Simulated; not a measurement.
# Au2ScOs2, PBEsol with spin-orbit coupling: a self-consistent calculation at fixed positions

Program: an electronic-structure code (development build), plane waves with its own PAW datasets. The cell is a known structure type with other elements put in, at an estimated volume. It was generated, and needn't be a real material.

## Input

Lengths are in Å, energies in eV and positions fractional. Keys for the starting density, mixing and convergence are left out.

```yaml
crystal:
  lattice:
    - [0.0, 4.20417594, 0.0]
    - [4.20417594, 0.0, 0.0]
    - [2.10208797, 2.10208797, -5.05777722]
  atoms:
    - { symbol: Au, position: [0.75, 0.25, 0.5] }
    - { symbol: Au, position: [0.25, 0.75, 0.5] }
    - { symbol: Sc, position: [0.0, 0.0, 0.0] }
    - { symbol: Os, position: [0.3881, 0.3881, 0.2238], spin: 2, spin_axis: [0.35831, 0.35831, -0.86211] }
    - { symbol: Os, position: [0.6119, 0.6119, 0.7762], spin: 2, spin_axis: [0.35831, 0.35831, -0.86211] }
kpoints:
  mp_grid: { grid: [5, 5, 4], shift: [0.5, 0.5, 0.5] }
magnetization:
  noncollinear: true
  spin_orbit: true
scf:
  occupations: { method: fermi_dirac }
hamiltonian:
  pseudopotentials: { kind: paw_fr }
  xc: pbesol
basis:
  ecutwfc: 420
```

## Result

- Free energy: -50756.3465 eV per cell, -10151.2693 eV per atom (its zero depends on the PAW datasets)
- Energy extrapolated to zero smearing: -50756.2806 eV per cell
- Valence electrons: 81
- k-points at the start of the run: 30
- Spin: spinor wavefunctions, with every site's spin moment under 0.01 μB

Electrons near each atom are the smooth valence density's integral over a sphere (radii in Å: Au 1.40, Sc 1.40, Os 1.40). The spheres may overlap, only waves up to 11 Å⁻¹ are summed, and the values aren't ionic charges.

| Atom | Electrons |
|---|---|
| Au 1 | 18.28 |
| Au 2 | 18.28 |
| Sc 3 | 9.32 |
| Os 4 | 15.26 |
| Os 5 | 15.26 |

Long-wave Fourier components of the smooth valence density, as its integral over the cell times exp(-iG·r), in electrons:

| h k l | d, Å | Re | Im |
|---|---|---|---|
| 0 0 1 | 5.058 | -18.6 | 0.00 |
| 0 1 0 | 3.882 | -9.60 | 0.00 |
| 0 1 1 | 3.882 | -9.60 | 0.00 |
| 1 0 0 | 3.882 | -9.60 | 0.00 |
| 1 0 1 | 3.882 | -9.60 | 0.00 |
| 1 1 1 | 2.973 | 0.90 | 0.00 |
| 1 -1 0 | 2.973 | 0.89 | 0.00 |
| 0 1 2 | 2.630 | 13.5 | 0.00 |
| 0 1 -1 | 2.630 | 13.5 | 0.00 |
| 1 0 2 | 2.630 | 13.5 | 0.00 |
| 1 0 -1 | 2.630 | 13.5 | 0.00 |
| 1 1 0 | 2.563 | 27.7 | 0.00 |
| 1 1 2 | 2.563 | 27.7 | 0.00 |
| 1 -1 1 | 2.563 | 27.7 | 0.00 |

This state isn't known to be the ground state.
